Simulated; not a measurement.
# Cr6Sn2, HSE06: a self-consistent calculation at fixed positions

Program: an electronic-structure code (development build), plane waves with its own PAW datasets. The cell is a known structure type with other elements put in, at an estimated volume. It was generated, and needn't be a real material.

## Input

Lengths are in Å, energies in eV and positions fractional. Keys for the starting density, mixing and convergence are left out.

```yaml
crystal:
  lattice:
    - [5.413319, 0.0, 0.0]
    - [0.0, 4.335916, 0.0]
    - [0.0, 0.0, 4.702458]
  atoms:
    - { symbol: Cr, position: [0.0, 0.25, 0.6631] }
    - { symbol: Cr, position: [0.5, 0.25, 0.6631] }
    - { symbol: Cr, position: [0.5, 0.75, 0.3369] }
    - { symbol: Cr, position: [0.0, 0.75, 0.3369] }
    - { symbol: Cr, position: [0.25, 0.75, 0.8277] }
    - { symbol: Cr, position: [0.75, 0.25, 0.1723] }
    - { symbol: Sn, position: [0.25, 0.25, 0.1687] }
    - { symbol: Sn, position: [0.75, 0.75, 0.8313] }
kpoints:
  mp_grid: { grid: [2, 3, 3], shift: [0, 0, 0] }
magnetization:
  spin_polarized: false
scf:
  occupations: { method: gaussian, width: 0.0416 }
hamiltonian:
  pseudopotentials: { kind: paw }
  xc: hse06
basis:
  ecutwfc: 420
```

## Result

The hybrid ran on the mesh above. Its free energy and density were then corrected to a 4×4×4 mesh, by adding the change that a PBE run showed between the two meshes.

- Free energy: -32306.8548 eV per cell, -4038.3568 eV per atom (its zero depends on the PAW datasets)
- Valence electrons: 112
- k-points at the start of the run: 8
- Spin: not polarised

Electrons near each atom are the smooth valence density's integral over a sphere (radii in Å: Cr 1.40, Sn 1.40). The spheres may overlap, only waves up to 11 Å⁻¹ are summed, and the values aren't ionic charges.

| Atom | Electrons |
|---|---|
| Cr 1 | 13.65 |
| Cr 2 | 13.65 |
| Cr 3 | 13.65 |
| Cr 4 | 13.65 |
| Cr 5 | 13.63 |
| Cr 6 | 13.63 |
| Sn 7 | 12.78 |
| Sn 8 | 12.78 |

Long-wave Fourier components of the smooth valence density, as its integral over the cell times exp(-iG·r), in electrons:

| h k l | d, Å | Re | Im |
|---|---|---|---|
| 0 0 1 | 4.702 | -2.76 | 0.00 |
| 1 0 1 | 3.550 | 2.19 | 0.00 |
| 1 0 -1 | 3.550 | -2.19 | 0.00 |
| 1 1 0 | 3.384 | 2.26 | 0.00 |
| 1 -1 0 | 3.384 | -2.26 | 0.00 |
| 0 1 1 | 3.188 | 1.14 | 0.00 |
| 0 1 -1 | 3.188 | -1.14 | 0.00 |
| 1 1 1 | 2.747 | 0.83 | 0.00 |
| 1 1 -1 | 2.747 | 0.83 | 0.00 |
| 1 -1 1 | 2.747 | -0.83 | 0.00 |
| 1 -1 -1 | 2.747 | -0.83 | 0.00 |
| 2 0 0 | 2.707 | 2.44 | 0.00 |
| 0 0 2 | 2.351 | -29.5 | 0.00 |
| 2 0 1 | 2.346 | -29.4 | 0.00 |

This state isn't known to be the ground state.
